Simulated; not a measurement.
# Te2Sm2, PBE: a self-consistent calculation at fixed positions

Program: an electronic-structure code (development build), plane waves with its own PAW datasets. The cell is strained, with displaced atoms. It was generated, and needn't be a real material.

## Input

Lengths are in Å, energies in eV and positions fractional. Keys for the starting density, mixing and convergence are left out.

```yaml
crystal:
  lattice:
    - [-6.55308, 3.272228, 3.183169]
    - [3.278276, 0.040788, 3.145853]
    - [3.286251, 3.258838, 0.032813]
  atoms:
    - { symbol: Te, position: [0.241254, 0.721259, 0.783366] }
    - { symbol: Te, position: [0.73473, 0.256006, 0.215272] }
    - { symbol: Sm, position: [0.993098, 0.930933, 0.974381] }
    - { symbol: Sm, position: [0.517003, 0.548135, 0.497056] }
kpoints:
  mp_grid: { grid: [3, 5, 5], shift: [0.5, 0.0, 0.0] }
magnetization:
  spin_polarized: false
scf:
  occupations: { method: fermi_dirac }
  lower_state_search: "off"
hamiltonian:
  pseudopotentials: { kind: paw }
  xc: pbe
basis:
  ecutwfc: 420
```

## Result

- Free energy: -30445.7070 eV per cell, -7611.4267 eV per atom (its zero depends on the PAW datasets)
- Energy extrapolated to zero smearing: -30444.8493 eV per cell
- Valence electrons: 64
- k-points at the start of the run: 38
- Spin: not polarised

Electrons near each atom are the smooth valence density's integral over a sphere (radii in Å: Te 1.40, Sm 1.40). The spheres may overlap, only waves up to 11 Å⁻¹ are summed, and the values aren't ionic charges.

| Atom | Electrons |
|---|---|
| Te 1 | 14.22 |
| Te 2 | 14.29 |
| Sm 3 | 13.71 |
| Sm 4 | 13.71 |

Long-wave Fourier components of the smooth valence density, as the integral over the cell of the density times exp(-iG·r), in electrons:

| h k l | d, Å | Re | Im |
|---|---|---|---|
| 1 0 0 | 7.492 | -0.53 | 2.07 |
| 1 -1 -1 | 3.948 | -3.41 | -7.61 |
| 0 0 1 | 3.894 | 4.75 | 1.56 |
| 0 1 0 | 3.796 | -2.96 | 7.46 |
| 0 1 1 | 3.754 | -3.55 | 1.25 |
| 2 0 0 | 3.746 | -1.52 | -4.70 |
| 1 0 -1 | 3.703 | -1.17 | -4.08 |
| 1 -1 0 | 3.691 | -2.28 | -2.03 |
| 2 -1 -1 | 3.279 | 37.8 | -2.40 |
| 1 0 1 | 3.251 | 38.0 | 2.64 |
| 1 1 0 | 3.147 | 35.6 | 3.41 |
| 2 -1 0 | 2.974 | 2.31 | -3.53 |
| 1 1 1 | 2.970 | 1.26 | 8.84 |
| 2 0 -1 | 2.941 | -2.97 | 0.87 |

This state isn't known to be the ground state. Spin polarisation was switched off, and a magnetic state may lie much lower.
